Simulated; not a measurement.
# Eu2Si4Al4, PBE: a self-consistent calculation at fixed positions

Program: an electronic-structure code (development build), plane waves with its own PAW datasets. The cell matches entry 1519097 of the Crystallography Open Database, at 0.990 times its volume per atom.

## Input

Lengths are in Å, energies in eV and positions fractional. Keys for the starting density, mixing and convergence are left out.

```yaml
crystal:
  lattice:
    - [2.08373672, 3.60913566, 0.0]
    - [6.25121016, -3.60913566, 0.0]
    - [0.0, 0.0, 7.23551535]
  atoms:
    - { symbol: Eu, position: [0.0, 0.0, 0.0] }
    - { symbol: Eu, position: [0.5, 0.5, 0.0] }
    - { symbol: Si, position: [0.0, 0.33333, 0.2617] }
    - { symbol: Si, position: [0.5, 0.83333, 0.2617] }
    - { symbol: Si, position: [0.0, 0.66667, 0.7383] }
    - { symbol: Si, position: [0.5, 0.16667, 0.7383] }
    - { symbol: Al, position: [0.0, 0.33333, 0.6298] }
    - { symbol: Al, position: [0.5, 0.83333, 0.6298] }
    - { symbol: Al, position: [0.0, 0.66667, 0.3702] }
    - { symbol: Al, position: [0.5, 0.16667, 0.3702] }
kpoints:
  mp_grid: { grid: [4, 3, 3], shift: [0.5, 0.0, 0.5] }
magnetization:
  spin_polarized: true
scf:
  occupations: { method: methfessel_paxton, width: 0.033 }
hamiltonian:
  pseudopotentials: { kind: paw }
  xc: pbe
basis:
  ecutwfc: 420
```

## Result

- Free energy: -22229.8568 eV per cell, -2222.9857 eV per atom (its zero depends on the PAW datasets)
- Energy extrapolated to zero smearing: -22229.8566 eV per cell
- Valence electrons: 62
- k-points at the start of the run: 10
- Spin: collinear
- Total spin moment of the cell: about 14.0 μB

Electrons near each atom are the smooth valence density's integral over a sphere (radii in Å: Eu 1.40, Si 1.40, Al 1.40). The spheres may overlap, only waves up to 11 Å⁻¹ are summed, and the values aren't ionic charges. The spin moments are the program's own, from other spheres that don't overlap.

| Atom | Electrons | Spin moment, μB |
|---|---|---|
| Eu 1 | 14.82 | 6.71 |
| Eu 2 | 14.82 | 6.71 |
| Si 3 | 3.43 | -0.02 |
| Si 4 | 3.43 | -0.02 |
| Si 5 | 3.43 | -0.02 |
| Si 6 | 3.43 | -0.02 |
| Al 7 | 2.09 | 0.00 |
| Al 8 | 2.09 | 0.00 |
| Al 9 | 2.09 | 0.00 |
| Al 10 | 2.09 | 0.00 |

Long-wave Fourier components of the smooth valence density, as its integral over the cell times exp(-iG·r), in electrons:

| h k l | d, Å | Re | Im |
|---|---|---|---|
| 0 0 1 | 7.236 | 23.0 | 0.00 |
| 0 0 2 | 3.618 | 15.3 | 0.00 |
| 0 2 0 | 3.609 | 17.1 | 0.00 |
| 1 -1 0 | 3.609 | 17.1 | 0.00 |
| 1 1 0 | 3.609 | 17.1 | 0.00 |
| 0 2 1 | 3.230 | 24.8 | 0.00 |
| 0 2 -1 | 3.230 | 18.6 | 0.00 |
| 1 1 1 | 3.230 | 18.6 | 0.00 |
| 1 1 -1 | 3.230 | 24.8 | 0.00 |
| 1 -1 1 | 3.230 | 24.8 | 0.00 |
| 1 -1 -1 | 3.230 | 18.6 | 0.00 |
| 0 2 2 | 2.555 | 18.1 | 0.00 |
| 0 2 -2 | 2.555 | 17.6 | 0.00 |
| 1 -1 2 | 2.555 | 18.1 | 0.00 |

This state isn't known to be the ground state.
